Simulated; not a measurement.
# Sc6Os2C8, a composed functional: a self-consistent calculation at fixed positions

Program: an electronic-structure code (development build), plane waves with its own PAW datasets. The cell is a slab in vacuum. It was generated, and needn't be a real material.

## Input

Lengths are in Å, energies in eV and positions fractional. Keys for the starting density, mixing and convergence are left out.

```yaml
crystal:
  lattice:
    - [3.31702, 0.0, 0.0]
    - [1.604343, 6.55096, 0.0]
    - [0.0, 0.0, 17.689343]
  atoms:
    - { symbol: Sc, position: [0.933579, 0.205002, 0.190593] }
    - { symbol: Sc, position: [0.781081, 0.450939, 0.442564] }
    - { symbol: Sc, position: [0.077946, 0.738987, 0.118713] }
    - { symbol: Sc, position: [0.027451, 0.966453, 0.362539] }
    - { symbol: Sc, position: [0.852354, 0.43643, 0.028082] }
    - { symbol: Sc, position: [0.733282, 0.654849, 0.268171] }
    - { symbol: Os, position: [0.404558, 0.066183, 0.081731] }
    - { symbol: Os, position: [0.352042, 0.326993, 0.311214] }
    - { symbol: C, position: [0.273971, 0.483741, 0.201421] }
    - { symbol: C, position: [0.149409, 0.694325, 0.44626] }
    - { symbol: C, position: [0.324283, 0.39666, 0.129412] }
    - { symbol: C, position: [0.208439, 0.625846, 0.368398] }
    - { symbol: C, position: [0.546159, 0.954405, 0.202163] }
    - { symbol: C, position: [0.399959, 0.156331, 0.431701] }
    - { symbol: C, position: [0.598229, 0.769788, 0.037803] }
    - { symbol: C, position: [0.469331, 0.014198, 0.263739] }
kpoints:
  mp_grid: { grid: [6, 3, 1], shift: [0.0, 0.5, 0.0] }
magnetization:
  spin_polarized: false
scf:
  occupations: { method: fermi_dirac }
  lower_state_search: "off"
hamiltonian:
  pseudopotentials: { kind: paw }
  xc:
    exchange: { pbe: { weight: 1.0, kappa: 0.976, mu: 0.159 } }
    correlation: { pbe: { weight: 1.0, beta: 0.0825 } }
basis:
  ecutwfc: 420
```

## Result

- Free energy: -37251.1450 eV per cell, -2328.1966 eV per atom (its zero depends on the PAW datasets)
- Energy extrapolated to zero smearing: -37250.9987 eV per cell
- Valence electrons: 130
- k-points at the start of the run: 10
- Spin: not polarised

Electrons near each atom are the smooth valence density's integral over a sphere (radii in Å: Sc 1.40, Os 1.40, C 1.06). The spheres may overlap, only waves up to 11 Å⁻¹ are summed, and the values aren't ionic charges.

| Atom | Electrons |
|---|---|
| Sc 1 | 10.17 |
| Sc 2 | 9.65 |
| Sc 3 | 10.14 |
| Sc 4 | 9.82 |
| Sc 5 | 9.65 |
| Sc 6 | 9.98 |
| Os 7 | 14.89 |
| Os 8 | 14.96 |
| C 9 | 4.24 |
| C 10 | 3.87 |
| C 11 | 4.17 |
| C 12 | 4.11 |
| C 13 | 4.65 |
| C 14 | 3.37 |
| C 15 | 3.67 |
| C 16 | 4.69 |

Long-wave Fourier components of the smooth valence density, as its integral over the cell times exp(-iG·r), in electrons:

| h k l | d, Å | Re | Im |
|---|---|---|---|
| 0 0 1 | 17.689 | 10.5 | -85.3 |
| 0 0 2 | 8.845 | -5.53 | -4.13 |
| 0 1 0 | 6.551 | -5.91 | -9.63 |
| 0 1 1 | 6.143 | 0.17 | 1.20 |
| 0 1 -1 | 6.143 | 14.9 | -0.45 |
| 0 0 3 | 5.896 | 8.77 | -25.9 |
| 0 1 2 | 5.264 | -2.15 | -5.89 |
| 0 1 -2 | 5.264 | -4.87 | 12.7 |
| 0 0 4 | 4.422 | -4.89 | -11.3 |
| 0 1 3 | 4.383 | -0.84 | -6.15 |
| 0 1 -3 | 4.383 | -4.71 | 3.08 |
| 0 1 4 | 3.665 | -13.8 | -7.11 |
| 0 1 -4 | 3.665 | -14.4 | 2.79 |
| 0 0 5 | 3.538 | -5.94 | -14.1 |

This state isn't known to be the ground state.
